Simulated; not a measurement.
# GeAg2Yb, PBE: a self-consistent calculation at fixed positions

Program: an electronic-structure code (development build), plane waves with its own PAW datasets. The cell is a known structure type with other elements put in, then strained and with its atoms displaced. It was generated, and needn't be a real material.

## Input

Lengths are in Å, energies in eV and positions fractional. Keys for the starting density, mixing and convergence are left out.

```yaml
crystal:
  lattice:
    - [-0.0462, 3.339402, 3.363863]
    - [3.272256, -0.000538, 3.318201]
    - [3.288277, 3.309762, -0.01656]
  atoms:
    - { symbol: Ge, position: [0.999743, 0.991673, 0.997109] }
    - { symbol: Ag, position: [0.229795, 0.28551, 0.216813] }
    - { symbol: Ag, position: [0.757405, 0.748131, 0.754352] }
    - { symbol: Yb, position: [0.465174, 0.531739, 0.485627] }
kpoints:
  mp_grid: { grid: [5, 5, 5], shift: [0.0, 0.5, 0.5] }
magnetization:
  spin_polarized: false
scf:
  occupations: { method: fermi_dirac }
  lower_state_search: "off"
hamiltonian:
  pseudopotentials: { kind: paw }
  xc: pbe
basis:
  ecutwfc: 420
```

## Result

- Free energy: -33271.7178 eV per cell, -8317.9295 eV per atom (its zero depends on the PAW datasets)
- Energy extrapolated to zero smearing: -33271.6626 eV per cell
- Valence electrons: 76
- k-points at the start of the run: 63
- Spin: not polarised

Electrons near each atom are the smooth valence density's integral over a sphere (radii in Å: Ge 1.40, Ag 1.40, Yb 1.40). The spheres may overlap, only waves up to 11 Å⁻¹ are summed, and the values aren't ionic charges.

| Atom | Electrons |
|---|---|
| Ge 1 | 12.89 |
| Ag 2 | 18.21 |
| Ag 3 | 18.19 |
| Yb 4 | 22.21 |

Long-wave Fourier components of the smooth valence density, as its integral over the cell times exp(-iG·r), in electrons:

| h k l | d, Å | Re | Im |
|---|---|---|---|
| 1 0 0 | 3.887 | -4.73 | -3.96 |
| 0 0 1 | 3.841 | -4.18 | -1.17 |
| 0 1 0 | 3.817 | -10.7 | 4.62 |
| 1 1 1 | 3.815 | -10.1 | -1.32 |
| 1 1 0 | 3.349 | 0.62 | 2.68 |
| 1 0 1 | 3.325 | 0.54 | 2.06 |
| 0 1 1 | 3.303 | 0.46 | -0.78 |
| 1 0 -1 | 2.374 | 42.6 | 0.61 |
| 2 1 1 | 2.370 | 41.5 | 6.41 |
| 1 -1 0 | 2.354 | 40.6 | 8.10 |
| 0 1 -1 | 2.349 | 40.8 | -7.52 |
| 1 1 2 | 2.333 | 41.2 | 5.74 |
| 1 2 1 | 2.330 | 41.8 | -1.85 |
| 2 1 0 | 2.033 | -5.37 | -2.43 |

This state isn't known to be the ground state.
